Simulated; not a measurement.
# Sn2Y2Pt2, PBE: a self-consistent calculation at fixed positions

Program: an electronic-structure code (development build), plane waves with its own PAW datasets. The cell is a known structure type with other elements put in, then strained and with its atoms displaced. It was generated, and needn't be a real material.

## Input

Lengths are in Å, energies in eV and positions fractional. Keys for the starting density, mixing and convergence are left out.

```yaml
crystal:
  lattice:
    - [2.251219, 3.877076, 0.013462]
    - [-2.229352, 3.864452, 0.019347]
    - [-0.009359, 0.030127, 7.131211]
  atoms:
    - { symbol: Sn, position: [0.729054, 0.641076, 0.475085] }
    - { symbol: Sn, position: [0.373347, 0.308781, 0.963507] }
    - { symbol: "Y", position: [0.987063, 0.005467, 0.244559] }
    - { symbol: "Y", position: [0.001175, 0.012782, 0.738304] }
    - { symbol: Pt, position: [0.633937, 0.648801, 0.084338] }
    - { symbol: Pt, position: [0.301228, 0.357218, 0.567961] }
kpoints:
  mp_grid: { grid: [5, 5, 3], shift: [0.5, 0.5, 0.0] }
magnetization:
  spin_polarized: false
scf:
  occupations: { method: fermi_dirac }
  lower_state_search: "off"
hamiltonian:
  pseudopotentials: { kind: paw }
  xc: pbe
basis:
  ecutwfc: 420
```

## Result

- Free energy: -44796.0726 eV per cell, -7466.0121 eV per atom (its zero depends on the PAW datasets)
- Energy extrapolated to zero smearing: -44796.0097 eV per cell
- Valence electrons: 86
- k-points at the start of the run: 38
- Spin: not polarised

Electrons near each atom are the smooth valence density's integral over a sphere (radii in Å: Sn 1.40, Y 1.40, Pt 1.40). The spheres may overlap, only waves up to 11 Å⁻¹ are summed, and the values aren't ionic charges.

| Atom | Electrons |
|---|---|
| Sn 1 | 12.73 |
| Sn 2 | 12.58 |
| Y 3 | 9.07 |
| Y 4 | 9.06 |
| Pt 5 | 17.22 |
| Pt 6 | 17.30 |

Long-wave Fourier components of the smooth valence density, as its integral over the cell times exp(-iG·r), in electrons:

| h k l | d, Å | Re | Im |
|---|---|---|---|
| 0 0 1 | 7.131 | -1.31 | -0.64 |
| 1 0 0 | 3.887 | -7.67 | 0.54 |
| 1 1 0 | 3.871 | -7.22 | -0.35 |
| 0 1 0 | 3.868 | -12.4 | -2.03 |
| 0 0 2 | 3.566 | 19.0 | -14.8 |
| 1 0 1 | 3.416 | 4.02 | 4.43 |
| 1 1 1 | 3.414 | -6.18 | -6.38 |
| 1 0 -1 | 3.410 | -21.5 | 1.86 |
| 0 1 1 | 3.410 | 15.1 | 2.53 |
| 0 1 -1 | 3.391 | -9.21 | 1.27 |
| 1 1 -1 | 3.390 | 18.4 | -3.48 |
| 1 1 2 | 2.634 | -24.0 | 3.44 |
| 0 1 2 | 2.630 | -19.8 | 4.47 |
| 1 0 2 | 2.630 | -19.8 | 3.61 |

This state isn't known to be the ground state.
